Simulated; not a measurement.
# Sr2Ga2H2Si2B, r2SCAN with spin-orbit coupling: a self-consistent calculation at fixed positions

Program: an electronic-structure code (development build), plane waves with its own PAW datasets. The cell is a crystal's, with a point defect. It was generated, and needn't be a real material.

## Input

Lengths are in Å, energies in eV and positions fractional. Keys for the starting density, mixing and convergence are left out.

```yaml
crystal:
  lattice:
    - [6.453424, 3.717658, -0.051385]
    - [-2.131308, 3.683306, 0.007503]
    - [-0.03517, -0.009957, 5.188886]
  atoms:
    - { symbol: Sr, position: [0.989837, 0.006617, 0.998215] }
    - { symbol: Sr, position: [0.501362, 0.48307, 0.014298] }
    - { symbol: Ga, position: [0.338862, 0.990018, 0.55061] }
    - { symbol: Ga, position: [0.852774, 0.486945, 0.518939] }
    - { symbol: H, position: [0.325628, 0.988154, 0.913091] }
    - { symbol: H, position: [0.846086, 0.500429, 0.903692] }
    - { symbol: Si, position: [0.168089, 0.524188, 0.44948] }
    - { symbol: Si, position: [0.657166, 0.0301, 0.439622] }
    - { symbol: B, position: [0.685697, 0.949441, 0.781245] }
kpoints:
  mp_grid: { grid: [3, 4, 4], shift: [0.5, 0.0, 0.0] }
magnetization:
  noncollinear: true
  spin_orbit: true
scf:
  occupations: { method: cold, width: 0.0643 }
hamiltonian:
  pseudopotentials: { kind: paw_fr }
  xc: r2scan
total_charge: 1
basis:
  ecutwfc: 500
```

## Result

- Free energy: -16150.4344 eV per cell, -1794.4927 eV per atom (its zero depends on the PAW datasets)
- Energy extrapolated to zero smearing: -16150.4341 eV per cell
- Valence electrons: 58
- k-points at the start of the run: 26
- Spin: spinor wavefunctions, with every site's spin moment under 0.01 μB

Electrons near each atom are the smooth valence density's integral over a sphere (radii in Å: Sr 1.40, Ga 1.40, H 0.66, Si 1.40, B 1.15). The spheres may overlap, only waves up to 11 Å⁻¹ are summed, and the values aren't ionic charges.

| Atom | Electrons |
|---|---|
| Sr 1 | 8.02 |
| Sr 2 | 8.02 |
| Ga 3 | 12.05 |
| Ga 4 | 12.00 |
| H 5 | 0.63 |
| H 6 | 0.61 |
| Si 7 | 3.20 |
| Si 8 | 3.63 |
| B 9 | 2.69 |

Long-wave Fourier components of the smooth valence density, as its integral over the cell times exp(-iG·r), in electrons:

| h k l | d, Å | Re | Im |
|---|---|---|---|
| 1 0 0 | 7.447 | -0.26 | 2.22 |
| 0 0 1 | 5.189 | -10.1 | 5.71 |
| 1 0 -1 | 4.285 | -1.00 | 2.10 |
| 0 1 0 | 4.255 | 1.99 | -0.53 |
| 1 0 1 | 4.230 | -1.01 | 0.14 |
| 2 0 0 | 3.724 | 0.46 | 16.2 |
| 1 -1 0 | 3.698 | -4.59 | -12.6 |
| 1 1 0 | 3.692 | -2.12 | -13.3 |
| 0 1 1 | 3.296 | 0.19 | 3.47 |
| 0 1 -1 | 3.285 | 1.51 | -4.09 |
| 2 0 -1 | 3.045 | 19.9 | -10.4 |
| 1 -1 -1 | 3.025 | 18.1 | 14.3 |
| 1 1 -1 | 3.013 | 14.3 | 16.3 |
| 2 0 1 | 3.006 | 11.6 | -16.1 |

This state isn't known to be the ground state.
